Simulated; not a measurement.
# Bi2ZnTe4, LDA: a self-consistent calculation at fixed positions

Program: an electronic-structure code (development build), plane waves with its own PAW datasets. The cell is a known structure type with other elements put in, then strained and with its atoms displaced. It was generated, and needn't be a real material.

## Input

Lengths are in Å, energies in eV and positions fractional. Keys for the starting density, mixing and convergence are left out.

```yaml
crystal:
  lattice:
    - [-0.026723, 6.226912, 0.298318]
    - [6.396894, -0.026723, 0.055793]
    - [3.129311, 2.801874, -6.154129]
  atoms:
    - { symbol: Bi, position: [0.49511, 0.493635, 0.01507] }
    - { symbol: Bi, position: [0.767333, 0.219218, 0.510167] }
    - { symbol: Zn, position: [0.003746, 0.012896, 0.005256] }
    - { symbol: Te, position: [0.365004, 0.411733, 0.726325] }
    - { symbol: Te, position: [0.63825, 0.169104, 0.234304] }
    - { symbol: Te, position: [0.879695, 0.842908, 0.756448] }
    - { symbol: Te, position: [0.126264, 0.560688, 0.259082] }
kpoints:
  mp_grid: { grid: [3, 3, 3], shift: [0.5, 0.0, 0.5] }
magnetization:
  spin_polarized: false
scf:
  occupations: { method: fermi_dirac }
  lower_state_search: "off"
hamiltonian:
  pseudopotentials: { kind: paw }
  xc: lda
basis:
  ecutwfc: 420
```

## Result

- Free energy: -54721.9710 eV per cell, -7817.4244 eV per atom (its zero depends on the PAW datasets)
- Energy extrapolated to zero smearing: -54721.9342 eV per cell
- Valence electrons: 106
- k-points at the start of the run: 14
- Spin: not polarised

Electrons near each atom are the smooth valence density's integral over a sphere (radii in Å: Bi 1.40, Zn 1.40, Te 1.40). The spheres may overlap, only waves up to 11 Å⁻¹ are summed, and the values aren't ionic charges.

| Atom | Electrons |
|---|---|
| Bi 1 | 13.21 |
| Bi 2 | 13.10 |
| Zn 3 | 10.95 |
| Te 4 | 14.11 |
| Te 5 | 14.44 |
| Te 6 | 14.24 |
| Te 7 | 14.31 |

Long-wave Fourier components of the smooth valence density, as its integral over the cell times exp(-iG·r), in electrons:

| h k l | d, Å | Re | Im |
|---|---|---|---|
| 0 0 1 | 6.309 | 9.85 | -0.77 |
| 1 0 0 | 5.791 | 1.46 | 11.2 |
| 0 1 0 | 5.747 | -9.30 | -15.9 |
| 0 1 1 | 5.663 | -10.7 | 13.5 |
| 1 0 1 | 5.370 | -1.67 | -7.89 |
| 1 -1 0 | 4.476 | 10.7 | 6.99 |
| 1 1 1 | 4.432 | 8.68 | -2.29 |
| 1 1 0 | 3.772 | 28.1 | 43.3 |
| 1 -1 -1 | 3.750 | 24.9 | -44.1 |
| 1 0 -1 | 3.646 | -1.38 | -7.81 |
| 1 -1 1 | 3.558 | 27.0 | 36.0 |
| 0 1 -1 | 3.544 | 8.94 | 5.54 |
| 1 1 2 | 3.497 | 30.6 | -44.9 |
| 0 1 2 | 3.485 | 3.40 | -6.29 |

This state isn't known to be the ground state.
